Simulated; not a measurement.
# CsIrN3O6, r2SCAN: a self-consistent calculation at fixed positions

Program: an electronic-structure code (development build), plane waves with its own PAW datasets. The cell is a known structure type with other elements put in, at an estimated volume. It was generated, and needn't be a real material.

## Input

Lengths are in Å, energies in eV and positions fractional. Keys for the starting density, mixing and convergence are left out.

```yaml
crystal:
  lattice:
    - [5.212999, 0.0, 0.0]
    - [0.0, 5.212999, 0.0]
    - [0.0, 0.0, 5.212999]
  atoms:
    - { symbol: Cs, position: [0.0, 0.0, 0.0] }
    - { symbol: Ir, position: [0.5, 0.5, 0.5], spin: 1.0 }
    - { symbol: "N", position: [0.0, 0.5, 0.5] }
    - { symbol: "N", position: [0.5, 0.0, 0.5] }
    - { symbol: "N", position: [0.5, 0.5, 0.0] }
    - { symbol: O, position: [0.0, 0.24, 0.5] }
    - { symbol: O, position: [0.0, 0.76, 0.5] }
    - { symbol: O, position: [0.5, 0.0, 0.24] }
    - { symbol: O, position: [0.5, 0.0, 0.76] }
    - { symbol: O, position: [0.24, 0.5, 0.0] }
    - { symbol: O, position: [0.76, 0.5, 0.0] }
kpoints:
  mp_grid: { grid: [4, 4, 4], shift: [0.0, 0.0, 0.0] }
magnetization:
  spin_polarized: true
scf:
  occupations: { method: fermi_dirac }
hamiltonian:
  pseudopotentials: { kind: paw }
  xc: r2scan
basis:
  ecutwfc: 500
```

## Result

- Free energy: -22173.5252 eV per cell, -2015.7750 eV per atom (its zero depends on the PAW datasets)
- Energy extrapolated to zero smearing: -22173.4167 eV per cell
- Valence electrons: 77
- k-points at the start of the run: 36 (the crystal's symmetry wasn't imposed)
- Spin: collinear
- Total spin moment of the cell: about -2.7 μB

Electrons near each atom are the smooth valence density's integral over a sphere (radii in Å: Cs 1.40, Ir 1.40, N 1.02, O 0.95). The spheres may overlap, only waves up to 11 Å⁻¹ are summed, and the values aren't ionic charges. The spin moments are the program's own, from other spheres that don't overlap.

| Atom | Electrons | Spin moment, μB |
|---|---|---|
| Cs 1 | 6.77 | -0.01 |
| Ir 2 | 15.39 | 1.39 |
| N 3 | 5.31 | -0.45 |
| N 4 | 5.31 | -0.45 |
| N 5 | 5.31 | -0.45 |
| O 6 | 5.68 | -0.22 |
| O 7 | 5.68 | -0.22 |
| O 8 | 5.68 | -0.22 |
| O 9 | 5.68 | -0.22 |
| O 10 | 5.68 | -0.22 |
| O 11 | 5.68 | -0.22 |

Long-wave Fourier components of the smooth valence density, as its integral over the cell times exp(-iG·r), in electrons:

| h k l | d, Å | Re | Im |
|---|---|---|---|
| 0 0 1 | 5.213 | -11.3 | 0.00 |
| 0 1 0 | 5.213 | -11.3 | 0.00 |
| 1 0 0 | 5.213 | -11.3 | 0.00 |
| 0 1 1 | 3.686 | 2.72 | 0.00 |
| 0 1 -1 | 3.686 | 2.79 | 0.00 |
| 1 0 1 | 3.686 | 2.72 | 0.00 |
| 1 0 -1 | 3.686 | 2.79 | 0.00 |
| 1 1 0 | 3.686 | 2.79 | 0.00 |
| 1 -1 0 | 3.686 | 2.72 | 0.00 |
| 1 1 1 | 3.010 | 0.65 | 0.00 |
| 1 1 -1 | 3.010 | 0.57 | 0.00 |
| 1 -1 1 | 3.010 | 0.65 | 0.00 |
| 1 -1 -1 | 3.010 | 0.65 | 0.00 |
| 0 0 2 | 2.607 | 26.3 | 0.00 |

This state isn't known to be the ground state.
